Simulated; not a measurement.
# Hf2S4K4, HSE06: a self-consistent calculation at fixed positions

Program: an electronic-structure code (development build), plane waves with its own PAW datasets. The cell is a known structure type with other elements put in, at an estimated volume. It was generated, and needn't be a real material.

## Input

Lengths are in Å, energies in eV and positions fractional. Keys for the starting density, mixing and convergence are left out.

```yaml
crystal:
  lattice:
    - [0.0, 0.0, 6.302831]
    - [7.457465, 0.0, 0.0]
    - [3.728733, 6.771072, -3.151415]
  atoms:
    - { symbol: Hf, position: [0.25, 0.0, 0.0] }
    - { symbol: Hf, position: [0.75, 0.0, 0.0] }
    - { symbol: S, position: [0.9047, 0.2732, 0.8094] }
    - { symbol: S, position: [0.0953, 0.7268, 0.1906] }
    - { symbol: S, position: [0.5953, 0.0826, 0.1906] }
    - { symbol: S, position: [0.4047, 0.9174, 0.8094] }
    - { symbol: K, position: [0.1504, 0.1924, 0.3008] }
    - { symbol: K, position: [0.8496, 0.8076, 0.6992] }
    - { symbol: K, position: [0.3496, 0.4932, 0.6992] }
    - { symbol: K, position: [0.6504, 0.5068, 0.3008] }
kpoints:
  mp_grid: { grid: [2, 2, 2], shift: [0, 0, 0] }
magnetization:
  spin_polarized: false
scf:
  occupations: { method: fermi_dirac, width: 0.0941 }
hamiltonian:
  pseudopotentials: { kind: paw }
  xc: hse06
basis:
  ecutwfc: 420
```

## Result

The hybrid ran on the mesh above. Its free energy and density were then corrected to a 3×3×3 mesh, by adding the change that a PBE run showed between the two meshes.

- Free energy: -41218.2929 eV per cell, -4121.8293 eV per atom (its zero depends on the PAW datasets)
- Valence electrons: 112
- k-points at the start of the run: 5
- Spin: not polarised

Electrons near each atom are the smooth valence density's integral over a sphere (radii in Å: Hf 1.40, S 1.32, K 1.40). The spheres may overlap, only waves up to 11 Å⁻¹ are summed, and the values aren't ionic charges.

| Atom | Electrons |
|---|---|
| Hf 1 | 24.29 |
| Hf 2 | 24.29 |
| S 3 | 5.48 |
| S 4 | 5.48 |
| S 5 | 5.48 |
| S 6 | 5.48 |
| K 7 | 7.82 |
| K 8 | 7.82 |
| K 9 | 7.82 |
| K 10 | 7.82 |

Long-wave Fourier components of the smooth valence density, as its integral over the cell times exp(-iG·r), in electrons:

| h k l | d, Å | Re | Im |
|---|---|---|---|
| 0 0 1 | 6.771 | 45.4 | 0.00 |
| 0 1 0 | 6.532 | 44.8 | 0.00 |
| 0 1 1 | 6.532 | 44.8 | 0.00 |
| 1 1 1 | 3.923 | -6.53 | 0.00 |
| 1 -1 -2 | 3.923 | -6.53 | 0.00 |
| 1 1 -1 | 3.923 | 6.53 | 0.00 |
| 1 -1 0 | 3.923 | 6.53 | 0.00 |
| 0 1 2 | 3.862 | 51.2 | 0.00 |
| 0 1 -1 | 3.862 | 51.2 | 0.00 |
| 0 2 1 | 3.729 | 20.8 | 0.00 |
| 0 0 2 | 3.385 | 10.0 | 0.00 |
| 0 2 0 | 3.266 | 36.6 | 0.00 |
| 0 2 2 | 3.266 | 36.6 | 0.00 |
| 2 0 -1 | 3.151 | -3.03 | 0.00 |

This state isn't known to be the ground state.
